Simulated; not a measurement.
# Ti, r2SCAN: a self-consistent calculation at fixed positions

Program: an electronic-structure code (development build), plane waves with its own PAW datasets. The system is an isolated atom, molecule or cluster in a periodic box.

## Input

Lengths are in Å, energies in eV and positions fractional. Keys for the starting density, mixing and convergence are left out.

```yaml
crystal:
  lattice:
    - [10.481685, 0.0, 0.0]
    - [0.0, 9.080998, 0.0]
    - [0.0, 0.0, 11.541558]
  atoms:
    - { symbol: Ti, position: [0.141386, 0.624011, 0.118508] }
kpoints:
  mp_grid: { grid: [1, 1, 1], shift: [0.0, 0.0, 0.0] }
magnetization:
  spin_polarized: false
scf:
  occupations: { method: fermi_dirac, width: 0.1318 }
  lower_state_search: "off"
hamiltonian:
  pseudopotentials: { kind: paw }
  xc: r2scan
basis:
  ecutwfc: 500
```

## Result

- Free energy: -2497.7696 eV per cell, -2497.7696 eV per atom (its zero depends on the PAW datasets)
- Energy extrapolated to zero smearing: -2497.4180 eV per cell
- Valence electrons: 12
- k-points at the start of the run: 1
- Spin: not polarised

Electrons near each atom are the smooth valence density's integral over a sphere (radii in Å: Ti 1.40). The spheres may overlap, only waves up to 11 Å⁻¹ are summed, and the values aren't ionic charges.

| Atom | Electrons |
|---|---|
| Ti 1 | 10.25 |

Long-wave Fourier components of the smooth valence density, as its integral over the cell times exp(-iG·r), in electrons:

| h k l | d, Å | Re | Im |
|---|---|---|---|
| 0 0 1 | 11.542 | 8.38 | -7.72 |
| 1 0 0 | 10.482 | 7.11 | -8.75 |
| 0 1 0 | 9.081 | -7.86 | 7.77 |
| 1 0 1 | 7.759 | -0.67 | -10.7 |
| 1 0 -1 | 7.759 | 10.7 | -1.54 |
| 0 1 1 | 7.137 | -0.50 | 10.6 |
| 0 1 -1 | 7.137 | -10.6 | 0.36 |
| 1 1 0 | 6.863 | 1.01 | 10.4 |
| 1 -1 0 | 6.863 | -10.4 | 1.14 |
| 1 1 1 | 5.899 | 7.49 | 6.70 |
| 1 1 -1 | 5.899 | -6.07 | 8.01 |
| 1 -1 1 | 5.899 | -6.60 | 7.57 |
| 1 -1 -1 | 5.899 | -8.09 | -5.96 |
| 0 0 2 | 5.771 | 0.81 | -9.96 |

A later search on this cell and these settings reached a state 140 meV per atom lower, so the state above isn't the ground state.
